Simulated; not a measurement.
# In2Bi4Zn2, a composed functional: a self-consistent calculation at fixed positions

Program: an electronic-structure code (development build), plane waves with its own PAW datasets. The cell is a known structure type with other elements put in, then strained and with its atoms displaced. It was generated, and needn't be a real material.

## Input

Lengths are in Å, energies in eV and positions fractional. Keys for the starting density, mixing and convergence are left out.

```yaml
crystal:
  lattice:
    - [-0.021193, 6.277488, -0.010957]
    - [6.189602, -0.021193, 0.069586]
    - [3.014619, 3.139105, -6.357243]
  atoms:
    - { symbol: In, position: [0.532222, 0.562734, 0.97506] }
    - { symbol: In, position: [0.234888, 0.755523, 0.493781] }
    - { symbol: Bi, position: [0.378313, 0.357221, 0.770457] }
    - { symbol: Bi, position: [0.623752, 0.110282, 0.265164] }
    - { symbol: Bi, position: [0.88722, 0.904117, 0.752249] }
    - { symbol: Bi, position: [0.136263, 0.610043, 0.244806] }
    - { symbol: Zn, position: [0.01945, 0.975686, 0.020244] }
    - { symbol: Zn, position: [0.746087, 0.232799, 0.486177] }
kpoints:
  mp_grid: { grid: [3, 3, 3], shift: [0.0, 0.0, 0.0] }
magnetization:
  spin_polarized: false
scf:
  occupations: { method: tetrahedron }
  lower_state_search: "off"
hamiltonian:
  pseudopotentials: { kind: paw }
  xc: { exchange: rpw86, correlation: lyp }
basis:
  ecutwfc: 420
```

## Result

- Free energy: -67845.5798 eV per cell, -8480.6975 eV per atom (its zero depends on the PAW datasets)
- Valence electrons: 110
- k-points at the start of the run: 14
- Spin: not polarised

Electrons near each atom are the smooth valence density's integral over a sphere (radii in Å: In 1.40, Bi 1.40, Zn 1.40). The spheres may overlap, only waves up to 11 Å⁻¹ are summed, and the values aren't ionic charges.

| Atom | Electrons |
|---|---|
| In 1 | 11.75 |
| In 2 | 11.66 |
| Bi 3 | 12.93 |
| Bi 4 | 13.00 |
| Bi 5 | 13.09 |
| Bi 6 | 13.09 |
| Zn 7 | 11.33 |
| Zn 8 | 11.36 |

Long-wave Fourier components of the smooth valence density, as its integral over the cell times exp(-iG·r), in electrons:

| h k l | d, Å | Re | Im |
|---|---|---|---|
| 0 0 1 | 6.385 | 0.83 | -1.06 |
| 1 0 1 | 5.641 | -0.91 | -2.87 |
| 1 0 0 | 5.626 | 0.50 | -0.40 |
| 0 1 0 | 5.618 | 4.46 | 3.35 |
| 0 1 1 | 5.521 | -1.32 | 4.82 |
| 1 -1 0 | 4.422 | -0.41 | 1.13 |
| 1 1 1 | 4.392 | -0.28 | -4.26 |
| 1 -1 1 | 3.667 | 39.4 | 38.5 |
| 1 1 0 | 3.642 | 34.9 | 34.7 |
| 1 -1 -1 | 3.605 | 35.0 | -39.3 |
| 1 1 2 | 3.596 | 30.5 | -37.5 |
| 0 1 -1 | 3.544 | -2.83 | 5.57 |
| 1 0 2 | 3.529 | -0.74 | -6.15 |
| 1 0 -1 | 3.518 | 0.38 | -0.01 |

This state isn't known to be the ground state.
